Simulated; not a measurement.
# Pb2Pd2O4, PBE +U with spin-orbit coupling: a self-consistent calculation at fixed positions

Program: an electronic-structure code (development build), plane waves with its own PAW datasets. The cell is strained, with displaced atoms. It was generated, and needn't be a real material.

## Input

Lengths are in Å, energies in eV and positions fractional. Keys for the starting density, mixing and convergence are left out.

```yaml
crystal:
  lattice:
    - [0.034513, 0.020972, 4.754479]
    - [4.880861, -2.751387, 2.399978]
    - [4.825376, 2.71507, -2.329916]
  atoms:
    - { symbol: Pb, position: [0.071287, 0.73584, 0.240438] }
    - { symbol: Pb, position: [0.99716, 0.273414, 0.729316] }
    - { symbol: Pd, position: [0.519584, 0.010411, 0.496883], spin: 1, spin_axis: [0.80329, 0.45198, -0.38787] }
    - { symbol: Pd, position: [0.517795, 0.506612, 0.01312], spin: 1, spin_axis: [0.80329, 0.45198, -0.38787] }
    - { symbol: O, position: [0.99111, 0.347417, 0.312478] }
    - { symbol: O, position: [0.493613, 0.156839, 0.184602] }
    - { symbol: O, position: [0.97784, 0.621122, 0.639697] }
    - { symbol: O, position: [0.484959, 0.871634, 0.837698] }
kpoints:
  mp_grid: { grid: [5, 4, 4], shift: [0.0, 0.0, 0.0] }
magnetization:
  noncollinear: true
  spin_orbit: true
scf:
  occupations: { method: fermi_dirac, width: 0.042 }
hamiltonian:
  pseudopotentials: { kind: paw_fr }
  xc: pbe
  hubbard:
    projectors: all-electron-ortho-atomic
    sites: [{ species: Pd, l: d, u_eff: 3.37 }]
basis:
  ecutwfc: 420
```

## Result

- Free energy: -40101.0826 eV per cell, -5012.6353 eV per atom (its zero depends on the PAW datasets)
- Energy extrapolated to zero smearing: -40101.0817 eV per cell
- Valence electrons: 88
- k-points at the start of the run: 80
- Spin: spinor wavefunctions, with every site's spin moment under 0.01 μB

Electrons near each atom are the smooth valence density's integral over a sphere (radii in Å: Pb 1.40, Pd 1.40, O 0.95). The spheres may overlap, only waves up to 11 Å⁻¹ are summed, and the values aren't ionic charges.

| Atom | Electrons |
|---|---|
| Pb 1 | 11.85 |
| Pb 2 | 12.17 |
| Pd 3 | 17.88 |
| Pd 4 | 17.51 |
| O 5 | 5.69 |
| O 6 | 5.70 |
| O 7 | 5.66 |
| O 8 | 5.60 |

Eigenvalues of the Hubbard occupation matrices (spin and orbital together):

- Pd 3 4d: 0.48 0.48 0.94 0.94 0.97 0.97 0.98 0.98 0.99 0.99
- Pd 4 4d: 0.50 0.51 0.93 0.93 0.99 0.99 0.99 0.99 0.99 0.99

Long-wave Fourier components of the smooth valence density, as the integral over the cell of the density times exp(-iG·r), in electrons:

| h k l | d, Å | Re | Im |
|---|---|---|---|
| 0 1 1 | 4.853 | -16.3 | 3.79 |
| 0 1 0 | 4.792 | -2.75 | -1.58 |
| 0 0 1 | 4.761 | -1.29 | -2.72 |
| 1 1 0 | 4.294 | -10.9 | -1.37 |
| 1 0 -1 | 4.245 | -6.38 | -3.30 |
| 1 0 0 | 3.609 | -9.32 | -0.22 |
| 1 1 -1 | 3.577 | 9.22 | 2.08 |
| 1 1 1 | 2.904 | 37.6 | -7.71 |
| 1 2 0 | 2.901 | -34.6 | 8.26 |
| 1 -1 -1 | 2.888 | 35.7 | -3.24 |
| 1 0 -2 | 2.858 | -34.6 | 8.45 |
| 0 2 1 | 2.796 | -3.38 | 4.02 |
| 0 1 2 | 2.777 | 0.24 | 7.17 |
| 0 1 -1 | 2.744 | -18.5 | 1.51 |

This state isn't known to be the ground state.
